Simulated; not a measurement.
# Cu5Sm, PBE +U: a self-consistent calculation at fixed positions

Program: an electronic-structure code (development build), plane waves with its own PAW datasets. The cell is a known structure type with other elements put in, at an estimated volume. It was generated, and needn't be a real material.

## Input

Lengths are in Å, energies in eV and positions fractional. Keys for the starting density, mixing and convergence are left out.

```yaml
crystal:
  lattice:
    - [5.15199478, 0.0, 0.0]
    - [-2.57599739, 4.46176234, 0.0]
    - [0.0, 0.0, 4.18599576]
  atoms:
    - { symbol: Cu, position: [0.3333, 0.6667, 0.0], spin: 1.0 }
    - { symbol: Cu, position: [0.6666, 0.3333, 0.0], spin: -1.0 }
    - { symbol: Cu, position: [0.5, 0.0, 0.5], spin: 1.0 }
    - { symbol: Cu, position: [0.5, 0.5, 0.5], spin: -1.0 }
    - { symbol: Cu, position: [0.0, 0.5, 0.5], spin: 1.0 }
    - { symbol: Sm, position: [0.0, 0.0, 0.0], spin: -5.0 }
kpoints:
  mp_grid: { grid: [4, 4, 4], shift: [0.0, 0.0, 0.0] }
magnetization:
  spin_polarized: true
scf:
  occupations: { method: fermi_dirac }
hamiltonian:
  pseudopotentials: { kind: paw }
  xc: pbe
  hubbard:
    projectors: all-electron-ortho-atomic
    sites:
      - { species: Cu, l: d, u_eff: 6.42 }
      - { species: Sm, l: f, u_eff: 7.35 }
basis:
  ecutwfc: 420
```

## Result

- Free energy: -41367.6308 eV per cell, -6894.6051 eV per atom (its zero depends on the PAW datasets)
- Energy extrapolated to zero smearing: -41367.5898 eV per cell
- Valence electrons: 111
- k-points at the start of the run: 30
- Spin: collinear
- Total spin moment of the cell: about -6.3 μB

Electrons near each atom are the smooth valence density's integral over a sphere (radii in Å: Cu 1.40, Sm 1.40). The spheres may overlap, only waves up to 11 Å⁻¹ are summed, and the values aren't ionic charges. The spin moments are the program's own, from other spheres that don't overlap.

| Atom | Electrons | Spin moment, μB |
|---|---|---|
| Cu 1 | 18.63 | -0.01 |
| Cu 2 | 18.63 | -0.01 |
| Cu 3 | 18.66 | -0.02 |
| Cu 4 | 18.66 | -0.02 |
| Cu 5 | 18.66 | -0.02 |
| Sm 6 | 13.83 | -5.88 |

Long-wave Fourier components of the smooth valence density, as its integral over the cell times exp(-iG·r), in electrons:

| h k l | d, Å | Re | Im |
|---|---|---|---|
| 0 1 0 | 4.462 | -21.7 | 0.00 |
| 1 0 0 | 4.462 | -21.7 | -0.01 |
| 1 -1 0 | 4.462 | -21.7 | -0.01 |
| 0 0 1 | 4.186 | -5.02 | 0.00 |
| 0 1 1 | 3.053 | 9.03 | 0.00 |
| 0 1 -1 | 3.053 | 9.03 | 0.00 |
| 1 0 1 | 3.053 | 9.02 | 0.00 |
| 1 0 -1 | 3.053 | 9.02 | 0.00 |
| 1 -1 1 | 3.053 | 9.02 | 0.00 |
| 1 -1 -1 | 3.053 | 9.02 | 0.00 |
| 1 1 0 | 2.576 | 21.1 | 0.01 |
| 1 -2 0 | 2.576 | 21.1 | 0.01 |
| 2 -1 0 | 2.576 | 21.1 | 0.02 |
| 0 2 0 | 2.231 | 31.0 | 0.00 |

This state isn't known to be the ground state. An open f shell has many self-consistent states, and a run often ends in a higher one.
